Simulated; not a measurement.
# LaF3, PBE: a self-consistent calculation at fixed positions

Program: an electronic-structure code (development build), plane waves with its own PAW datasets. The system is an isolated atom, molecule or cluster in a periodic box.

## Input

Lengths are in Å, energies in eV and positions fractional. Keys for the starting density, mixing and convergence are left out.

```yaml
crystal:
  lattice:
    - [16.462581, 0.0, 0.0]
    - [0.0, 16.462581, 0.0]
    - [0.0, 0.0, 16.462581]
  atoms:
    - { symbol: La, position: [0.5, 0.5, 0.5] }
    - { symbol: F, position: [0.650123424, 0.5, 0.5] }
    - { symbol: F, position: [0.424938288, 0.630010699, 0.5] }
    - { symbol: F, position: [0.424938288, 0.369989301, 0.5] }
kpoints:
  mp_grid: { grid: [1, 1, 1], shift: [0.0, 0.0, 0.0] }
magnetization:
  spin_polarized: false
scf:
  occupations: { method: fermi_dirac }
  lower_state_search: "off"
hamiltonian:
  pseudopotentials: { kind: paw }
  xc: pbe
basis:
  ecutwfc: 420
```

## Result

- Free energy: -8678.0621 eV per cell, -2169.5155 eV per atom (its zero depends on the PAW datasets)
- Energy extrapolated to zero smearing: -8678.0621 eV per cell
- Valence electrons: 32
- k-points at the start of the run: 1
- Spin: not polarised

Electrons near each atom are the smooth valence density's integral over a sphere (radii in Å: La 1.40, F 0.96). The spheres may overlap, only waves up to 11 Å⁻¹ are summed, and the values aren't ionic charges.

| Atom | Electrons |
|---|---|
| La 1 | 7.99 |
| F 2 | 6.59 |
| F 3 | 6.59 |
| F 4 | 6.59 |

Long-wave Fourier components of the smooth valence density, as its integral over the cell times exp(-iG·r), in electrons:

| h k l | d, Å | Re | Im |
|---|---|---|---|
| 0 0 1 | 16.463 | -31.5 | 0.00 |
| 0 1 0 | 16.463 | -26.8 | 0.00 |
| 1 0 0 | 16.463 | -26.8 | -0.74 |
| 0 1 1 | 11.641 | 26.3 | 0.00 |
| 0 1 -1 | 11.641 | 26.3 | 0.00 |
| 1 0 1 | 11.641 | 26.3 | 0.73 |
| 1 0 -1 | 11.641 | 26.3 | 0.73 |
| 1 1 0 | 11.641 | 22.1 | -1.38 |
| 1 -1 0 | 11.641 | 22.1 | -1.38 |
| 1 1 1 | 9.505 | -21.8 | 1.36 |
| 1 1 -1 | 9.505 | -21.8 | 1.36 |
| 1 -1 1 | 9.505 | -21.8 | 1.36 |
| 1 -1 -1 | 9.505 | -21.8 | 1.36 |
| 0 0 2 | 8.231 | 30.1 | 0.00 |

This state isn't known to be the ground state.
